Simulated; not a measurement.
# Cl8Co2, a composed functional: a self-consistent calculation at fixed positions

Program: an electronic-structure code (development build), plane waves with its own PAW datasets. The cell is a known structure type with other elements put in, at an estimated volume. It was generated, and needn't be a real material.

## Input

Lengths are in Å, energies in eV and positions fractional. Keys for the starting density, mixing and convergence are left out.

```yaml
crystal:
  lattice:
    - [0.0, 6.74710631, 0.0]
    - [3.87808792, -3.37355265, 4.37431609]
    - [4.17136868, 3.37355265, -4.37431609]
  atoms:
    - { symbol: Cl, position: [0.66734, 0.19182, 0.85714] }
    - { symbol: Cl, position: [0.33266, 0.80818, 0.14286] }
    - { symbol: Cl, position: [0.26673, 0.7441, 0.69806] }
    - { symbol: Cl, position: [0.22069, 0.2559, 0.30194] }
    - { symbol: Cl, position: [0.73327, 0.2559, 0.30194] }
    - { symbol: Cl, position: [0.77931, 0.7441, 0.69806] }
    - { symbol: Cl, position: [0.2132, 0.24133, 0.81493] }
    - { symbol: Cl, position: [0.7868, 0.75867, 0.18507] }
    - { symbol: Co, position: [0.22198, 0.0, 0.0] }
    - { symbol: Co, position: [0.77802, 0.0, 0.0] }
kpoints:
  mp_grid: { grid: [4, 3, 3], shift: [0.0, 0.5, 0.0] }
magnetization:
  spin_polarized: false
scf:
  occupations: { method: fermi_dirac, width: 0.0128 }
  lower_state_search: "off"
hamiltonian:
  pseudopotentials: { kind: paw }
  xc: { exchange: r2scan, correlation: pbe }
basis:
  ecutwfc: 500
```

## Result

- Free energy: -18934.9082 eV per cell, -1893.4908 eV per atom (its zero depends on the PAW datasets)
- Energy extrapolated to zero smearing: -18934.9049 eV per cell
- Valence electrons: 90
- k-points at the start of the run: 19
- Spin: not polarised

Electrons near each atom are the smooth valence density's integral over a sphere (radii in Å: Cl 1.28, Co 1.39). The spheres may overlap, only waves up to 11 Å⁻¹ are summed, and the values aren't ionic charges.

| Atom | Electrons |
|---|---|
| Cl 1 | 6.14 |
| Cl 2 | 6.14 |
| Cl 3 | 6.08 |
| Cl 4 | 6.08 |
| Cl 5 | 6.08 |
| Cl 6 | 6.08 |
| Cl 7 | 6.15 |
| Cl 8 | 6.15 |
| Co 9 | 16.51 |
| Co 10 | 16.51 |

Long-wave Fourier components of the smooth valence density, as its integral over the cell times exp(-iG·r), in electrons:

| h k l | d, Å | Re | Im |
|---|---|---|---|
| 0 0 1 | 6.023 | 35.2 | 0.00 |
| 0 1 0 | 5.825 | 34.6 | 0.00 |
| 1 0 0 | 5.343 | 3.20 | 0.00 |
| 1 -1 1 | 5.343 | 3.20 | 0.00 |
| 1 0 1 | 5.170 | 5.03 | 0.00 |
| 1 -1 0 | 5.170 | 5.03 | 0.00 |
| 0 1 -1 | 4.374 | 33.6 | 0.00 |
| 0 1 1 | 4.022 | 27.6 | 0.00 |
| 1 0 -1 | 3.375 | 0.81 | 0.00 |
| 1 -1 2 | 3.375 | 0.81 | 0.00 |
| 2 -1 1 | 3.374 | -24.4 | 0.00 |
| 1 1 0 | 3.304 | 1.99 | 0.00 |
| 1 -2 1 | 3.304 | 1.99 | 0.00 |
| 1 0 2 | 3.246 | 2.59 | 0.00 |

This state isn't known to be the ground state.
